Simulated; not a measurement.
# Be8As4Pt, a composed functional: a self-consistent calculation at fixed positions

Program: an electronic-structure code (development build), plane waves with its own PAW datasets. The cell is a crystal's, with a point defect. It was generated, and needn't be a real material.

## Input

Lengths are in Å, energies in eV and positions fractional. Keys for the starting density, mixing and convergence are left out.

```yaml
crystal:
  lattice:
    - [-2.561833, 5.184077, 2.712131]
    - [2.571155, -2.484853, 5.219214]
    - [2.648402, 2.620678, 0.029289]
  atoms:
    - { symbol: Be, position: [0.123852, 0.188673, 0.447043] }
    - { symbol: Be, position: [0.1244, 0.688995, 0.933801] }
    - { symbol: Be, position: [0.620037, 0.936121, 0.194308] }
    - { symbol: Be, position: [0.622949, 0.442678, 0.689615] }
    - { symbol: Be, position: [0.373245, 0.56572, 0.310692] }
    - { symbol: Be, position: [0.378349, 0.05514, 0.811964] }
    - { symbol: Be, position: [0.877335, 0.310068, 0.063865] }
    - { symbol: Be, position: [0.873766, 0.812504, 0.56898] }
    - { symbol: As, position: [0.998138, 0.000443, 0.008395] }
    - { symbol: As, position: [0.991237, 0.50652, 0.498548] }
    - { symbol: As, position: [0.497876, 0.752964, 0.755644] }
    - { symbol: As, position: [0.505478, 0.255181, 0.24159] }
    - { symbol: Pt, position: [0.293874, 0.911664, 0.345236] }
kpoints:
  mp_grid: { grid: [3, 3, 5], shift: [0.5, 0.5, 0.0] }
magnetization:
  spin_polarized: false
scf:
  occupations: { method: fermi_dirac, width: 0.1158 }
  lower_state_search: "off"
hamiltonian:
  pseudopotentials: { kind: paw }
  xc: { exchange: { pbe: 0.75, rpbe: 0.25 }, correlation: lyp }
basis:
  ecutwfc: 420
```

## Result

- Free energy: -32672.9548 eV per cell, -2513.3042 eV per atom (its zero depends on the PAW datasets)
- Energy extrapolated to zero smearing: -32672.8473 eV per cell
- Valence electrons: 94
- k-points at the start of the run: 23
- Spin: not polarised

Electrons near each atom are the smooth valence density's integral over a sphere (radii in Å: Be 1.31, As 1.40, Pt 1.40). The spheres may overlap, only waves up to 11 Å⁻¹ are summed, and the values aren't ionic charges.

| Atom | Electrons |
|---|---|
| Be 1 | 2.51 |
| Be 2 | 2.47 |
| Be 3 | 2.99 |
| Be 4 | 2.26 |
| Be 5 | 2.41 |
| Be 6 | 3.17 |
| Be 7 | 2.22 |
| Be 8 | 2.34 |
| As 9 | 14.80 |
| As 10 | 14.74 |
| As 11 | 14.96 |
| As 12 | 14.88 |
| Pt 13 | 18.10 |

Long-wave Fourier components of the smooth valence density, as its integral over the cell times exp(-iG·r), in electrons:

| h k l | d, Å | Re | Im |
|---|---|---|---|
| 0 1 0 | 6.260 | 13.4 | 9.03 |
| 1 0 0 | 6.051 | -4.33 | -13.9 |
| 1 -1 0 | 4.700 | -11.1 | -10.7 |
| 1 1 0 | 4.069 | 4.44 | -13.2 |
| 1 0 1 | 3.561 | -8.46 | 8.47 |
| 0 0 1 | 3.560 | -6.09 | -10.9 |
| 0 1 1 | 3.178 | -0.51 | -12.0 |
| 0 2 0 | 3.130 | 5.14 | 10.3 |
| 1 -1 1 | 3.127 | -1.56 | 11.4 |
| 1 1 1 | 3.063 | 30.4 | 2.75 |
| 2 0 0 | 3.026 | 31.3 | 6.73 |
| 0 1 -1 | 3.018 | 30.5 | 3.78 |
| 1 -2 0 | 2.958 | 29.3 | 0.39 |
| 2 -1 0 | 2.891 | -3.78 | 8.26 |

This state isn't known to be the ground state.
